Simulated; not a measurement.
# Ga3Ti, r2SCAN with spin-orbit coupling: a self-consistent calculation at fixed positions

Program: an electronic-structure code (development build), plane waves with its own PAW datasets. The cell is strained, with displaced atoms. It was generated, and needn't be a real material.

## Input

Lengths are in Å, energies in eV and positions fractional. Keys for the starting density, mixing and convergence are left out.

```yaml
crystal:
  lattice:
    - [-0.069291, 3.777281, -0.053875]
    - [3.889502, -0.069291, -0.027927]
    - [1.942293, 1.916089, -4.427419]
  atoms:
    - { symbol: Ga, position: [0.491438, 0.493764, 0.007682] }
    - { symbol: Ga, position: [0.753163, 0.254388, 0.500123] }
    - { symbol: Ga, position: [0.266764, 0.754154, 0.460741] }
    - { symbol: Ti, position: [0.020413, 0.978591, 0.000987] }
kpoints:
  mp_grid: { grid: [5, 5, 4], shift: [0.0, 0.0, 0.0] }
magnetization:
  noncollinear: true
  spin_orbit: true
scf:
  occupations: { method: gaussian, width: 0.0891 }
hamiltonian:
  pseudopotentials: { kind: paw_fr }
  xc: r2scan
basis:
  ecutwfc: 500
```

## Result

- Free energy: -13868.3291 eV per cell, -3467.0823 eV per atom (its zero depends on the PAW datasets)
- Energy extrapolated to zero smearing: -13868.3246 eV per cell
- Valence electrons: 51
- k-points at the start of the run: 51
- Spin: spinor wavefunctions, with every site's spin moment under 0.01 μB

Electrons near each atom are the smooth valence density's integral over a sphere (radii in Å: Ga 1.40, Ti 1.40). The spheres may overlap, only waves up to 11 Å⁻¹ are summed, and the values aren't ionic charges.

| Atom | Electrons |
|---|---|
| Ga 1 | 12.17 |
| Ga 2 | 12.14 |
| Ga 3 | 12.16 |
| Ti 4 | 10.88 |

Long-wave Fourier components of the smooth valence density, as its integral over the cell times exp(-iG·r), in electrons:

| h k l | d, Å | Re | Im |
|---|---|---|---|
| 0 0 1 | 4.385 | -1.18 | -3.19 |
| 0 1 1 | 3.574 | 0.75 | 1.38 |
| 0 1 0 | 3.534 | -1.74 | 0.74 |
| 1 0 1 | 3.504 | -3.33 | -1.28 |
| 1 0 0 | 3.431 | -2.58 | -1.50 |
| 1 -1 0 | 2.759 | -2.11 | -1.04 |
| 1 1 1 | 2.660 | -1.91 | -0.19 |
| 0 1 2 | 2.354 | -5.88 | 0.30 |
| 1 -1 1 | 2.346 | 28.8 | -0.44 |
| 1 0 2 | 2.344 | 0.97 | 0.10 |
| 1 -1 -1 | 2.324 | 28.3 | -3.36 |
| 0 1 -1 | 2.319 | -4.03 | 0.41 |
| 1 1 2 | 2.306 | 28.2 | 2.28 |
| 1 0 -1 | 2.280 | 0.36 | -1.91 |

This state isn't known to be the ground state.
